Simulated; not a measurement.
# S4GeHgCu2, r2SCAN: a self-consistent calculation at fixed positions

Program: an electronic-structure code (development build), plane waves with its own PAW datasets. The cell is a slab in vacuum. It was generated, and needn't be a real material.

## Input

Lengths are in Å, energies in eV and positions fractional. Keys for the starting density, mixing and convergence are left out.

```yaml
crystal:
  lattice:
    - [5.200878, 0.0, 0.0]
    - [2.247257, -5.784652, 0.0]
    - [0.0, 0.0, 14.830314]
  atoms:
    - { symbol: S, position: [0.352182, 0.824345, 0.065779] }
    - { symbol: S, position: [0.384531, 0.689901, 0.297751] }
    - { symbol: S, position: [0.716205, 0.032404, 0.211194] }
    - { symbol: S, position: [0.049851, 0.440142, 0.13086] }
    - { symbol: Ge, position: [0.428081, 0.136931, 0.097471] }
    - { symbol: Hg, position: [0.821433, 0.356696, 0.25523] }
    - { symbol: Cu, position: [0.737175, 0.518594, 0.015813], spin: 1.0 }
    - { symbol: Cu, position: [0.123153, 0.750755, 0.175897], spin: 1.0 }
kpoints:
  mp_grid: { grid: [4, 3, 1], shift: [0.0, 0.5, 0.0] }
magnetization:
  spin_polarized: true
scf:
  occupations: { method: fermi_dirac }
hamiltonian:
  pseudopotentials: { kind: paw }
  xc: r2scan
basis:
  ecutwfc: 500
```

## Result

- Free energy: -35014.4314 eV per cell, -4376.8039 eV per atom (its zero depends on the PAW datasets)
- Energy extrapolated to zero smearing: -35014.3848 eV per cell
- Valence electrons: 96
- k-points at the start of the run: 7
- Spin: collinear
- Total spin moment of the cell: about 0.1 μB

Electrons near each atom are the smooth valence density's integral over a sphere (radii in Å: S 1.32, Ge 1.40, Hg 1.40, Cu 1.40). The spheres may overlap, only waves up to 11 Å⁻¹ are summed, and the values aren't ionic charges. The spin moments are the program's own, from other spheres that don't overlap.

| Atom | Electrons | Spin moment, μB |
|---|---|---|
| S 1 | 5.50 | -0.01 |
| S 2 | 5.19 | 0.14 |
| S 3 | 5.47 | -0.01 |
| S 4 | 5.60 | -0.02 |
| Ge 5 | 13.25 | -0.03 |
| Hg 6 | 18.71 | 0.00 |
| Cu 7 | 18.28 | -0.01 |
| Cu 8 | 19.06 | 0.04 |

Long-wave Fourier components of the smooth valence density, as its integral over the cell times exp(-iG·r), in electrons:

| h k l | d, Å | Re | Im |
|---|---|---|---|
| 0 0 1 | 14.830 | 46.5 | -63.8 |
| 0 0 2 | 7.415 | -12.7 | -37.5 |
| 0 1 0 | 5.785 | -19.2 | 2.90 |
| 0 1 1 | 5.389 | -8.62 | 11.0 |
| 0 1 -1 | 5.389 | -10.4 | -3.43 |
| 0 0 3 | 4.943 | -3.39 | 1.91 |
| 1 0 0 | 4.848 | 4.38 | 11.0 |
| 1 1 0 | 4.632 | 9.07 | -16.4 |
| 1 0 1 | 4.608 | -1.73 | -4.86 |
| 1 0 -1 | 4.608 | -5.30 | 14.0 |
| 0 1 2 | 4.561 | 0.39 | -3.09 |
| 0 1 -2 | 4.561 | -9.39 | 6.36 |
| 1 1 1 | 4.421 | -8.47 | -21.5 |
| 1 1 -1 | 4.421 | -4.14 | 3.46 |

This state isn't known to be the ground state.
